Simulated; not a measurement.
# SnBr2Se6K2, PBEsol with spin-orbit coupling: a self-consistent calculation at fixed positions

Program: an electronic-structure code (development build), plane waves with its own PAW datasets. The cell is a known structure type with other elements put in, at an estimated volume. It was generated, and needn't be a real material.

## Input

Lengths are in Å, energies in eV and positions fractional. Keys for the starting density, mixing and convergence are left out.

```yaml
crystal:
  lattice:
    - [3.573869, 6.19012, 0.0]
    - [-3.573869, 6.19012, 0.0]
    - [0.0, 0.0, 7.665968]
  atoms:
    - { symbol: Sn, position: [0.0, 0.0, 0.0] }
    - { symbol: Br, position: [0.3333, 0.3334, 0.0665] }
    - { symbol: Br, position: [0.6667, 0.6666, 0.9335] }
    - { symbol: Se, position: [0.1163, 0.2205, 0.2262] }
    - { symbol: Se, position: [0.6632, 0.1163, 0.2262] }
    - { symbol: Se, position: [0.2205, 0.6632, 0.2262] }
    - { symbol: Se, position: [0.8837, 0.7795, 0.7738] }
    - { symbol: Se, position: [0.3368, 0.8837, 0.7738] }
    - { symbol: Se, position: [0.7795, 0.3368, 0.7738] }
    - { symbol: K, position: [0.3333, 0.3334, 0.6033] }
    - { symbol: K, position: [0.6667, 0.6666, 0.3967] }
kpoints:
  mp_grid: { grid: [3, 3, 3], shift: [0.0, 0.0, 0.0] }
magnetization:
  noncollinear: true
  spin_orbit: true
scf:
  occupations: { method: fermi_dirac, width: 0.0826 }
hamiltonian:
  pseudopotentials: { kind: paw_fr }
  xc: pbesol
basis:
  ecutwfc: 420
```

## Result

- Free energy: -47003.1444 eV per cell, -4273.0131 eV per atom (its zero depends on the PAW datasets)
- Energy extrapolated to zero smearing: -47003.0802 eV per cell
- Valence electrons: 142
- k-points at the start of the run: 14
- Spin: spinor wavefunctions, with every site's spin moment under 0.01 μB

Electrons near each atom are the smooth valence density's integral over a sphere (radii in Å: Sn 1.40, Br 1.40, Se 1.40, K 1.40). The spheres may overlap, only waves up to 11 Å⁻¹ are summed, and the values aren't ionic charges.

| Atom | Electrons |
|---|---|
| Sn 1 | 12.17 |
| Br 2 | 6.17 |
| Br 3 | 6.17 |
| Se 4 | 14.93 |
| Se 5 | 14.93 |
| Se 6 | 14.93 |
| Se 7 | 14.93 |
| Se 8 | 14.93 |
| Se 9 | 14.93 |
| K 10 | 7.79 |
| K 11 | 7.79 |

Long-wave Fourier components of the smooth valence density, as its integral over the cell times exp(-iG·r), in electrons:

| h k l | d, Å | Re | Im |
|---|---|---|---|
| 0 0 1 | 7.666 | 24.3 | 0.00 |
| 0 1 0 | 6.190 | 10.8 | 0.00 |
| 1 0 0 | 6.190 | 10.8 | 0.00 |
| 1 1 0 | 6.190 | 10.8 | 0.00 |
| 0 1 1 | 4.816 | -3.88 | 0.00 |
| 0 1 -1 | 4.816 | 31.0 | 0.00 |
| 1 0 1 | 4.816 | -3.88 | 0.00 |
| 1 0 -1 | 4.816 | 31.0 | 0.00 |
| 1 1 1 | 4.816 | 31.0 | 0.00 |
| 1 1 -1 | 4.816 | -3.88 | 0.00 |
| 0 0 2 | 3.833 | -53.2 | 0.00 |
| 1 -1 0 | 3.574 | 1.22 | 0.00 |
| 1 2 0 | 3.574 | 1.22 | 0.00 |
| 2 1 0 | 3.574 | 1.22 | 0.00 |

This state isn't known to be the ground state.
